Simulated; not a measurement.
# TlCs2S6Bi, r2SCAN with spin-orbit coupling: a self-consistent calculation at fixed positions

Program: an electronic-structure code (development build), plane waves with its own PAW datasets. The cell is a known structure type with other elements put in, then strained and with its atoms displaced. It was generated, and needn't be a real material.

## Input

Lengths are in Å, energies in eV and positions fractional. Keys for the starting density, mixing and convergence are left out.

```yaml
crystal:
  lattice:
    - [-0.113333, 5.341322, 5.283822]
    - [5.245399, -0.111356, 5.281845]
    - [5.208337, 5.302283, -0.074295]
  atoms:
    - { symbol: Tl, position: [0.499433, 0.499984, 0.511286] }
    - { symbol: Cs, position: [0.261975, 0.246956, 0.247833] }
    - { symbol: Cs, position: [0.734179, 0.749704, 0.762263] }
    - { symbol: S, position: [0.77134, 0.230031, 0.227849] }
    - { symbol: S, position: [0.231277, 0.76431, 0.232641] }
    - { symbol: S, position: [0.247123, 0.770179, 0.768691] }
    - { symbol: S, position: [0.775986, 0.223841, 0.76573] }
    - { symbol: S, position: [0.247095, 0.242311, 0.76252] }
    - { symbol: S, position: [0.767404, 0.776587, 0.21276] }
    - { symbol: Bi, position: [0.996782, 0.00584, 0.992714] }
kpoints:
  mp_grid: { grid: [3, 3, 3], shift: [0.0, 0.5, 0.0] }
magnetization:
  noncollinear: true
  spin_orbit: true
scf:
  occupations: { method: fermi_dirac }
hamiltonian:
  pseudopotentials: { kind: paw_fr }
  xc: r2scan
basis:
  ecutwfc: 500
```

## Result

- Free energy: -40583.4304 eV per cell, -4058.3430 eV per atom (its zero depends on the PAW datasets)
- Energy extrapolated to zero smearing: -40583.2594 eV per cell
- Valence electrons: 82
- k-points at the start of the run: 14
- Spin: spinor wavefunctions, with every site's spin moment under 0.01 μB

Electrons near each atom are the smooth valence density's integral over a sphere (radii in Å: Tl 1.40, Cs 1.40, S 1.32, Bi 1.40). The spheres may overlap, only waves up to 11 Å⁻¹ are summed, and the values aren't ionic charges.

| Atom | Electrons |
|---|---|
| Tl 1 | 11.13 |
| Cs 2 | 6.68 |
| Cs 3 | 6.69 |
| S 4 | 5.20 |
| S 5 | 5.13 |
| S 6 | 5.22 |
| S 7 | 5.24 |
| S 8 | 5.16 |
| S 9 | 5.20 |
| Bi 10 | 13.07 |

Long-wave Fourier components of the smooth valence density, as its integral over the cell times exp(-iG·r), in electrons:

| h k l | d, Å | Re | Im |
|---|---|---|---|
| 1 0 0 | 6.210 | 3.23 | 0.09 |
| 0 1 0 | 6.205 | 5.32 | -0.49 |
| 0 0 1 | 6.149 | 6.07 | 1.46 |
| 1 1 1 | 6.035 | 5.10 | 1.00 |
| 1 0 1 | 5.375 | 19.2 | 0.35 |
| 1 1 0 | 5.319 | 19.2 | 0.14 |
| 0 1 1 | 5.282 | 19.2 | 0.11 |
| 1 -1 0 | 3.822 | 20.0 | 1.54 |
| 0 1 -1 | 3.807 | 20.0 | 0.83 |
| 1 0 -1 | 3.776 | 19.6 | 1.92 |
| 2 1 1 | 3.755 | 19.4 | -0.22 |
| 1 2 1 | 3.721 | 19.5 | 0.72 |
| 1 1 2 | 3.715 | 19.4 | -0.35 |
| 1 -1 1 | 3.267 | 0.03 | 1.54 |

A later search on this cell and these settings reached a lower state, so the state above isn't the ground state.
